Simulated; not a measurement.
# F6CdPd, r2SCAN with spin-orbit coupling: a self-consistent calculation at fixed positions

Program: an electronic-structure code (development build), plane waves with its own PAW datasets. The cell is strained, with displaced atoms. It was generated, and needn't be a real material.

## Input

Lengths are in Å, energies in eV and positions fractional. Keys for the starting density, mixing and convergence are left out.

```yaml
crystal:
  lattice:
    - [5.062888, -0.021204, -0.05353]
    - [-2.549807, 4.43915, -0.009346]
    - [-2.588109, 1.447413, 4.822719]
  atoms:
    - { symbol: F, position: [0.243846, 0.086239, 0.740129] }
    - { symbol: F, position: [0.921005, 0.419231, 0.753189] }
    - { symbol: F, position: [0.586475, 0.749255, 0.752385] }
    - { symbol: F, position: [0.759562, 0.92925, 0.257244] }
    - { symbol: F, position: [0.073383, 0.582045, 0.262715] }
    - { symbol: F, position: [0.421191, 0.238793, 0.254722] }
    - { symbol: Cd, position: [0.490389, 0.483755, 0.493124] }
    - { symbol: Pd, position: [0.014434, 0.980714, 0.012082], spin: 1, spin_axis: [-0.45715, 0.25566, 0.85185] }
kpoints:
  mp_grid: { grid: [4, 4, 4], shift: [0.0, 0.0, 0.5] }
magnetization:
  noncollinear: true
  spin_orbit: true
scf:
  occupations: { method: fermi_dirac }
hamiltonian:
  pseudopotentials: { kind: paw_fr }
  xc: r2scan
basis:
  ecutwfc: 500
```

## Result

- Free energy: -20092.5713 eV per cell, -2511.5714 eV per atom (its zero depends on the PAW datasets)
- Energy extrapolated to zero smearing: -20092.5694 eV per cell
- Valence electrons: 80
- k-points at the start of the run: 64
- Spin: spinor wavefunctions, with every site's spin moment under 0.01 μB

Electrons near each atom are the smooth valence density's integral over a sphere (radii in Å: F 0.96, Cd 1.40, Pd 1.40). The spheres may overlap, only waves up to 11 Å⁻¹ are summed, and the values aren't ionic charges.

| Atom | Electrons |
|---|---|
| F 1 | 6.67 |
| F 2 | 6.65 |
| F 3 | 6.65 |
| F 4 | 6.63 |
| F 5 | 6.69 |
| F 6 | 6.69 |
| Cd 7 | 18.98 |
| Pd 8 | 17.02 |

Long-wave Fourier components of the smooth valence density, as its integral over the cell times exp(-iG·r), in electrons:

| h k l | d, Å | Re | Im |
|---|---|---|---|
| 0 0 1 | 4.807 | -3.24 | -1.75 |
| 0 1 0 | 4.253 | -1.60 | -0.43 |
| 1 -1 -1 | 4.230 | -1.43 | -1.19 |
| 1 0 0 | 4.159 | -1.28 | -1.71 |
| 1 0 -1 | 3.787 | 27.4 | 0.62 |
| 0 1 1 | 3.746 | 27.1 | 2.01 |
| 1 -1 0 | 3.746 | 27.5 | -3.72 |
| 0 1 -1 | 2.818 | 23.5 | 3.58 |
| 1 -1 -2 | 2.805 | 24.3 | -1.04 |
| 1 0 1 | 2.748 | 23.1 | -0.06 |
| 1 -2 -1 | 2.560 | 6.20 | -5.25 |
| 1 1 0 | 2.541 | 6.88 | 2.35 |
| 2 -1 -1 | 2.531 | 7.32 | -2.62 |
| 1 0 -2 | 2.438 | -2.00 | 0.07 |

This state isn't known to be the ground state.
